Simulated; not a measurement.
# Ce2MnN3, PBEsol +U with spin-orbit coupling: a self-consistent calculation at fixed positions

Program: an electronic-structure code (development build), plane waves with its own PAW datasets. The cell matches entry 1005058 of the Crystallography Open Database, at 1.006 times its volume per atom.

## Input

Lengths are in Å, energies in eV and positions fractional. Keys for the starting density, mixing and convergence are left out.

```yaml
crystal:
  lattice:
    - [0.0, 3.451892, 0.0]
    - [3.757987, 0.0, 0.0]
    - [1.878994, 1.725946, -6.24342]
  atoms:
    - { symbol: Ce, position: [0.35332, 0.35332, 0.29336], spin: 1, spin_axis: [0.27859, 0.2559, -0.92569] }
    - { symbol: Ce, position: [0.64668, 0.64668, 0.70664], spin: 1, spin_axis: [0.27859, 0.2559, -0.92569] }
    - { symbol: Mn, position: [0.0, 0.0, 0.0], spin: 4.5, spin_axis: [0.27859, 0.2559, -0.92569] }
    - { symbol: "N", position: [0.0, 0.5, 0.0] }
    - { symbol: "N", position: [0.1638, 0.1638, 0.6724] }
    - { symbol: "N", position: [0.8362, 0.8362, 0.3276] }
kpoints:
  mp_grid: { grid: [5, 5, 3], shift: [0.0, 0.0, 0.0] }
magnetization:
  noncollinear: true
  spin_orbit: true
scf:
  occupations: { method: cold, width: 0.128 }
hamiltonian:
  pseudopotentials: { kind: paw_fr }
  xc: pbesol
  hubbard:
    projectors: all-electron-ortho-atomic
    sites:
      - { species: Ce, l: f, u_eff: 2.11 }
      - { species: Mn, l: d, u_eff: 2.33 }
basis:
  ecutwfc: 420
```

## Result

- Free energy: -17990.0431 eV per cell, -2998.3405 eV per atom (its zero depends on the PAW datasets)
- Energy extrapolated to zero smearing: -17990.0419 eV per cell
- Valence electrons: 54
- k-points at the start of the run: 38
- Spin: spinor wavefunctions
- Total spin moment of the cell: about (3.8, 0.1, 0.0) μB

Electrons near each atom are the smooth valence density's integral over a sphere (radii in Å: Ce 1.40, Mn 1.40, N 1.02). The spheres may overlap, only waves up to 11 Å⁻¹ are summed, and the values aren't ionic charges. The spin moments are the program's own, under a smooth weight round each atom that overlaps its neighbours', so an atom can show some of a neighbour's spin and they needn't add up to the total.

| Atom | Electrons | Spin moment (x, y, z), μB |
|---|---|---|
| Ce 1 | 9.45 | 0.30, 0.00, 0.00 |
| Ce 2 | 9.45 | 0.30, 0.00, 0.00 |
| Mn 3 | 15.31 | 2.90, 0.11, 0.02 |
| N 4 | 5.02 | 0.36, 0.01, 0.00 |
| N 5 | 4.83 | 0.07, 0.00, 0.00 |
| N 6 | 4.83 | 0.07, 0.00, 0.00 |

Eigenvalues of the Hubbard occupation matrices (spin and orbital together):

- Ce 1 4f: 0.02 0.02 0.02 0.02 0.02 0.03 0.03 0.03 0.04 0.05 0.05 0.06 0.09 0.48
- Ce 2 4f: 0.02 0.02 0.02 0.02 0.02 0.03 0.03 0.03 0.04 0.05 0.05 0.06 0.09 0.48
- Mn 3 3d: 0.08 0.14 0.15 0.34 0.38 0.53 0.90 0.95 0.96 0.97

Long-wave Fourier components of the smooth valence density, as its integral over the cell times exp(-iG·r), in electrons:

| h k l | d, Å | Re | Im |
|---|---|---|---|
| 0 0 1 | 6.243 | 8.80 | 0.00 |
| 0 1 1 | 3.599 | 4.31 | 0.00 |
| 0 1 0 | 3.599 | 4.31 | 0.00 |
| 1 0 0 | 3.327 | 11.9 | 0.00 |
| 1 0 1 | 3.327 | 11.9 | 0.00 |
| 0 0 2 | 3.122 | 1.86 | 0.00 |
| 0 1 2 | 2.789 | 7.54 | 0.00 |
| 0 1 -1 | 2.789 | 7.54 | 0.00 |
| 1 0 2 | 2.657 | 13.1 | 0.00 |
| 1 0 -1 | 2.657 | 13.1 | 0.00 |
| 1 1 1 | 2.542 | 18.6 | 0.00 |
| 1 -1 0 | 2.542 | 18.6 | 0.00 |
| 1 1 2 | 2.354 | 2.00 | 0.00 |
| 1 -1 -1 | 2.354 | 2.00 | 0.00 |

This state isn't known to be the ground state. An open f shell has many self-consistent states, and a run often ends in a higher one.
